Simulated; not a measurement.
# Ta3B4, a composed functional: a self-consistent calculation at fixed positions

Program: an electronic-structure code (development build), plane waves with its own PAW datasets. The cell is a known structure type with other elements put in, at an estimated volume, with no exact symmetry. It was generated, and needn't be a real material.

## Input

Lengths are in Å, energies in eV and positions fractional. Keys for the starting density, mixing and convergence are left out.

```yaml
crystal:
  lattice:
    - [-0.02840486, -0.03514422, 3.09114335]
    - [3.2917304, 0.03969254, -0.02985726]
    - [1.74451967, 7.00413224, -1.63909697]
  atoms:
    - { symbol: Ta, position: [0.50964, 0.027027, 5.9e-05] }
    - { symbol: B, position: [0.356902, 0.640017, 0.742112] }
    - { symbol: B, position: [0.639692, 0.373875, 0.258848] }
    - { symbol: Ta, position: [0.150178, 0.814277, 0.352925] }
    - { symbol: Ta, position: [0.80642, 0.172899, 0.652058] }
    - { symbol: B, position: [0.962892, 0.537708, 0.900353] }
    - { symbol: B, position: [0.067671, 0.448719, 0.107955] }
kpoints:
  mp_grid: { grid: [6, 6, 3], shift: [0.0, 0.5, 0.0] }
magnetization:
  spin_polarized: false
scf:
  occupations: { method: fermi_dirac }
  lower_state_search: "off"
hamiltonian:
  pseudopotentials: { kind: paw }
  xc:
    exchange: { pbe: { weight: 1.0, kappa: 0.97, mu: 0.1621 } }
    correlation: pbe
basis:
  ecutwfc: 420
```

## Result

- Free energy: -30175.8986 eV per cell, -4310.8427 eV per atom (its zero depends on the PAW datasets)
- Energy extrapolated to zero smearing: -30175.8675 eV per cell
- Valence electrons: 51
- k-points at the start of the run: 54
- Spin: not polarised

Electrons near each atom are the smooth valence density's integral over a sphere (radii in Å: Ta 1.40, B 1.15). The spheres may overlap, only waves up to 11 Å⁻¹ are summed, and the values aren't ionic charges.

| Atom | Electrons |
|---|---|
| Ta 1 | 11.88 |
| B 2 | 3.26 |
| B 3 | 3.29 |
| Ta 4 | 11.57 |
| Ta 5 | 11.57 |
| B 6 | 3.84 |
| B 7 | 3.83 |

Long-wave Fourier components of the smooth valence density, as the integral over the cell of the density times exp(-iG·r), in electrons:

| h k l | d, Å | Re | Im |
|---|---|---|---|
| 0 0 1 | 6.964 | 1.79 | 0.10 |
| 0 0 2 | 3.482 | 0.51 | 0.12 |
| 0 1 1 | 3.220 | 8.76 | -1.02 |
| 0 1 0 | 3.186 | 8.04 | -1.02 |
| 1 0 -1 | 3.031 | -0.31 | 1.07 |
| 1 0 0 | 3.003 | 0.54 | 0.98 |
| 0 1 2 | 2.715 | -5.29 | -1.21 |
| 0 1 -1 | 2.655 | -5.13 | -1.80 |
| 1 0 -2 | 2.599 | -13.1 | -1.51 |
| 1 0 1 | 2.546 | -12.6 | -1.10 |
| 0 0 3 | 2.321 | 12.9 | -0.36 |
| 1 -1 -1 | 2.273 | 4.14 | 0.79 |
| 1 1 0 | 2.233 | 3.98 | 2.49 |
| 1 -1 -2 | 2.182 | -9.90 | -0.93 |

This state isn't known to be the ground state.
